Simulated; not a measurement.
# Sb3Ni6, PBE: a self-consistent calculation at fixed positions

Program: an electronic-structure code (development build), plane waves with its own PAW datasets. The cell is a known structure type with other elements put in, at an estimated volume. It was generated, and needn't be a real material.

## Input

Lengths are in Å, energies in eV and positions fractional. Keys for the starting density, mixing and convergence are left out.

```yaml
crystal:
  lattice:
    - [3.213126, 5.565294, 0.0]
    - [-3.213126, 5.565294, 0.0]
    - [0.0, 0.0, 3.709436]
  atoms:
    - { symbol: Sb, position: [0.3333, 0.3334, 0.0] }
    - { symbol: Sb, position: [0.6667, 0.6666, 0.0] }
    - { symbol: Ni, position: [0.2575, 0.7425, 0.0] }
    - { symbol: Ni, position: [0.7425, 0.0, 0.0] }
    - { symbol: Ni, position: [0.0, 0.2575, 0.0] }
    - { symbol: Ni, position: [0.5957, 0.4043, 0.5] }
    - { symbol: Ni, position: [0.4043, 0.0, 0.5] }
    - { symbol: Ni, position: [0.0, 0.5957, 0.5] }
    - { symbol: Sb, position: [0.0, 0.0, 0.5] }
kpoints:
  mp_grid: { grid: [3, 3, 5], shift: [0.0, 0.0, 0.5] }
magnetization:
  spin_polarized: false
scf:
  occupations: { method: gaussian, width: 0.0465 }
  lower_state_search: "off"
hamiltonian:
  pseudopotentials: { kind: paw }
  xc: pbe
basis:
  ecutwfc: 420
```

## Result

- Free energy: -54491.9609 eV per cell, -6054.6623 eV per atom (its zero depends on the PAW datasets)
- Energy extrapolated to zero smearing: -54491.9564 eV per cell
- Valence electrons: 153
- k-points at the start of the run: 12
- Spin: not polarised

Electrons near each atom are the smooth valence density's integral over a sphere (radii in Å: Sb 1.40, Ni 1.38). The spheres may overlap, only waves up to 11 Å⁻¹ are summed, and the values aren't ionic charges.

| Atom | Electrons |
|---|---|
| Sb 1 | 13.46 |
| Sb 2 | 13.46 |
| Ni 3 | 17.88 |
| Ni 4 | 17.88 |
| Ni 5 | 17.88 |
| Ni 6 | 17.51 |
| Ni 7 | 17.51 |
| Ni 8 | 17.51 |
| Sb 9 | 13.55 |

Long-wave Fourier components of the smooth valence density, as its integral over the cell times exp(-iG·r), in electrons:

| h k l | d, Å | Re | Im |
|---|---|---|---|
| 0 1 0 | 5.565 | 4.21 | 0.00 |
| 1 1 0 | 5.565 | 4.22 | 0.00 |
| 1 0 0 | 5.565 | 4.22 | 0.00 |
| 0 0 1 | 3.709 | 10.4 | 0.00 |
| 1 2 0 | 3.213 | -5.46 | 0.43 |
| 1 -1 0 | 3.213 | -5.46 | 0.43 |
| 2 1 0 | 3.213 | -5.46 | -0.43 |
| 0 1 1 | 3.087 | 3.33 | 0.00 |
| 0 1 -1 | 3.087 | 3.33 | 0.00 |
| 1 0 1 | 3.087 | 3.34 | 0.00 |
| 1 0 -1 | 3.087 | 3.34 | 0.00 |
| 1 1 1 | 3.087 | 3.34 | 0.00 |
| 1 1 -1 | 3.087 | 3.34 | 0.00 |
| 0 2 0 | 2.783 | 9.51 | 0.00 |

This state isn't known to be the ground state.
